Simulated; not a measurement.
# Zn2Si2La, PBE: a self-consistent calculation at fixed positions

Program: an electronic-structure code (development build), plane waves with its own PAW datasets. The cell is a known structure type with other elements put in, then strained and with its atoms displaced. It was generated, and needn't be a real material.

## Input

Lengths are in Å, energies in eV and positions fractional. Keys for the starting density, mixing and convergence are left out.

```yaml
crystal:
  lattice:
    - [-0.001679, 4.132664, 0.048553]
    - [4.166868, -0.001679, 0.022434]
    - [2.054807, 2.005353, -5.043424]
  atoms:
    - { symbol: Zn, position: [0.752531, 0.260953, 0.50983] }
    - { symbol: Zn, position: [0.253838, 0.753386, 0.495666] }
    - { symbol: Si, position: [0.378234, 0.398959, 0.247035] }
    - { symbol: Si, position: [0.61169, 0.62331, 0.764781] }
    - { symbol: La, position: [0.999897, 0.998292, 0.001358] }
kpoints:
  mp_grid: { grid: [5, 5, 4], shift: [0.0, 0.5, 0.0] }
magnetization:
  spin_polarized: false
scf:
  occupations: { method: fermi_dirac }
  lower_state_search: "off"
hamiltonian:
  pseudopotentials: { kind: paw }
  xc: pbe
basis:
  ecutwfc: 420
```

## Result

- Free energy: -14161.6743 eV per cell, -2832.3349 eV per atom (its zero depends on the PAW datasets)
- Energy extrapolated to zero smearing: -14161.6387 eV per cell
- Valence electrons: 43
- k-points at the start of the run: 51
- Spin: not polarised

Electrons near each atom are the smooth valence density's integral over a sphere (radii in Å: Zn 1.40, Si 1.40, La 1.40). The spheres may overlap, only waves up to 11 Å⁻¹ are summed, and the values aren't ionic charges.

| Atom | Electrons |
|---|---|
| Zn 1 | 11.63 |
| Zn 2 | 11.64 |
| Si 3 | 3.62 |
| Si 4 | 3.61 |
| La 5 | 8.31 |

Long-wave Fourier components of the smooth valence density, as its integral over the cell times exp(-iG·r), in electrons:

| h k l | d, Å | Re | Im |
|---|---|---|---|
| 0 0 1 | 5.078 | -13.0 | 0.29 |
| 0 1 0 | 3.870 | 2.42 | 0.29 |
| 1 0 0 | 3.859 | 2.85 | -0.09 |
| 0 1 1 | 3.840 | 4.43 | 0.22 |
| 1 0 1 | 3.796 | 2.25 | 0.00 |
| 1 -1 0 | 2.935 | -10.9 | -0.24 |
| 1 1 1 | 2.932 | -10.8 | 1.23 |
| 1 0 -1 | 2.649 | 4.84 | 0.09 |
| 0 1 -1 | 2.641 | 3.67 | 0.04 |
| 0 1 2 | 2.614 | 2.24 | -0.02 |
| 1 0 2 | 2.589 | 5.15 | -0.16 |
| 1 1 0 | 2.567 | 18.4 | -0.97 |
| 1 -1 -1 | 2.551 | 18.1 | 0.64 |
| 0 0 2 | 2.539 | 16.7 | -0.47 |

This state isn't known to be the ground state.
